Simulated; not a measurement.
# SrMnO3, HSE06: a self-consistent calculation at fixed positions

Program: an electronic-structure code (development build), plane waves with its own PAW datasets. The cell is a known structure type with other elements put in, at an estimated volume. It was generated, and needn't be a real material.

## Input

Lengths are in Å, energies in eV and positions fractional. Keys for the starting density, mixing and convergence are left out.

```yaml
crystal:
  lattice:
    - [3.90285401, 0.0, 0.0]
    - [0.0, 3.90285401, 0.0]
    - [0.0, 0.0, 3.90285401]
  atoms:
    - { symbol: Sr, position: [0.0, 0.0, 0.0] }
    - { symbol: Mn, position: [0.5, 0.5, 0.5], spin: 4.5 }
    - { symbol: O, position: [0.5, 0.5, 0.0] }
    - { symbol: O, position: [0.0, 0.5, 0.5] }
    - { symbol: O, position: [0.5, 0.0, 0.5] }
kpoints:
  mp_grid: { grid: [3, 3, 3], shift: [0, 0, 0] }
magnetization:
  spin_polarized: true
scf:
  occupations: { method: fermi_dirac }
hamiltonian:
  pseudopotentials: { kind: paw }
  xc: hse06
basis:
  ecutwfc: 420
```

## Result

The hybrid ran on the mesh above. Its free energy and density were then corrected to a 5×5×5 mesh, by adding the change that a PBE run showed between the two meshes.

- Free energy: -9149.7247 eV per cell, -1829.9449 eV per atom (its zero depends on the PAW datasets)
- Valence electrons: 43
- Spin: collinear
- Total spin moment of the cell: about 3.3 μB

Electrons near each atom are the smooth valence density's integral over a sphere (radii in Å: Sr 1.40, Mn 1.40, O 0.95). The spheres may overlap, only waves up to 11 Å⁻¹ are summed, and the values aren't ionic charges. The spin moments are the program's own, from other spheres that don't overlap.

| Atom | Electrons | Spin moment, μB |
|---|---|---|
| Sr 1 | 8.03 | 0.00 |
| Mn 2 | 15.23 | 2.77 |
| O 3 | 5.71 | 0.09 |
| O 4 | 5.71 | 0.09 |
| O 5 | 5.70 | 0.07 |

Long-wave Fourier components of the smooth valence density, as its integral over the cell times exp(-iG·r), in electrons:

| h k l | d, Å | Re | Im |
|---|---|---|---|
| 0 0 1 | 3.903 | -10.6 | 0.00 |
| 0 1 0 | 3.903 | -10.6 | 0.00 |
| 1 0 0 | 3.903 | -10.6 | 0.00 |
| 0 1 1 | 2.760 | 9.47 | 0.00 |
| 0 1 -1 | 2.760 | 9.47 | 0.00 |
| 1 0 1 | 2.760 | 9.47 | 0.00 |
| 1 0 -1 | 2.760 | 9.47 | 0.00 |
| 1 1 0 | 2.760 | 9.47 | 0.00 |
| 1 -1 0 | 2.760 | 9.47 | 0.00 |
| 1 1 1 | 2.253 | 5.31 | 0.00 |
| 1 1 -1 | 2.253 | 5.31 | 0.00 |
| 1 -1 1 | 2.253 | 5.31 | 0.00 |
| 1 -1 -1 | 2.253 | 5.31 | 0.00 |
| 0 0 2 | 1.951 | 18.1 | 0.00 |

This state isn't known to be the ground state.
